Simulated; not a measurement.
# RbC2O6Cl, PBE: a self-consistent calculation at fixed positions

Program: an electronic-structure code (development build), plane waves with its own PAW datasets. The cell is a known structure type with other elements put in, at an estimated volume. It was generated, and needn't be a real material.

## Input

Lengths are in Å, energies in eV and positions fractional. Keys for the starting density, mixing and convergence are left out.

```yaml
crystal:
  lattice:
    - [5.434495, 0.0, 0.0]
    - [-2.717248, 4.706415, 0.0]
    - [0.0, 0.0, 7.626034]
  atoms:
    - { symbol: Rb, position: [0.0, 0.0, 0.0] }
    - { symbol: C, position: [0.3333, 0.6667, 0.0] }
    - { symbol: C, position: [0.6667, 0.3333, 0.0] }
    - { symbol: O, position: [0.0, 0.63615, 0.1334] }
    - { symbol: O, position: [0.36385, 0.36385, 0.1334] }
    - { symbol: O, position: [0.63615, 0.0, 0.1334] }
    - { symbol: O, position: [0.36385, 0.0, 0.8666] }
    - { symbol: O, position: [0.63615, 0.63615, 0.8666] }
    - { symbol: O, position: [0.0, 0.36385, 0.8666] }
    - { symbol: Cl, position: [0.0, 0.0, 0.5] }
kpoints:
  mp_grid: { grid: [4, 4, 3], shift: [0.0, 0.0, 0.5] }
magnetization:
  spin_polarized: false
scf:
  occupations: { method: fermi_dirac, width: 0.0103 }
  lower_state_search: "off"
hamiltonian:
  pseudopotentials: { kind: paw }
  xc: pbe
basis:
  ecutwfc: 420
```

## Result

- Free energy: -8220.6245 eV per cell, -822.0624 eV per atom (its zero depends on the PAW datasets)
- Energy extrapolated to zero smearing: -8220.6170 eV per cell
- Valence electrons: 60
- k-points at the start of the run: 17
- Spin: not polarised

Electrons near each atom are the smooth valence density's integral over a sphere (radii in Å: Rb 1.40, C 1.06, O 0.95, Cl 1.28). The spheres may overlap, only waves up to 11 Å⁻¹ are summed, and the values aren't ionic charges.

| Atom | Electrons |
|---|---|
| Rb 1 | 7.87 |
| C 2 | 2.95 |
| C 3 | 2.95 |
| O 4 | 5.29 |
| O 5 | 5.29 |
| O 6 | 5.29 |
| O 7 | 5.29 |
| O 8 | 5.29 |
| O 9 | 5.29 |
| Cl 10 | 5.85 |

Long-wave Fourier components of the smooth valence density, as its integral over the cell times exp(-iG·r), in electrons:

| h k l | d, Å | Re | Im |
|---|---|---|---|
| 0 0 1 | 7.626 | 31.2 | 0.00 |
| 0 1 0 | 4.706 | 5.25 | 0.00 |
| 1 0 0 | 4.706 | 5.25 | 0.00 |
| 1 -1 0 | 4.706 | 5.25 | 0.00 |
| 0 1 1 | 4.005 | -3.75 | 0.00 |
| 0 1 -1 | 4.005 | -3.75 | 0.00 |
| 1 0 1 | 4.005 | -3.75 | 0.00 |
| 1 0 -1 | 4.005 | -3.75 | 0.00 |
| 1 -1 1 | 4.005 | -3.76 | 0.00 |
| 1 -1 -1 | 4.005 | -3.76 | 0.00 |
| 0 0 2 | 3.813 | 11.7 | 0.00 |
| 0 1 2 | 2.963 | 5.72 | 0.00 |
| 0 1 -2 | 2.963 | 5.72 | 0.00 |
| 1 0 2 | 2.963 | 5.72 | 0.00 |

This state isn't known to be the ground state.
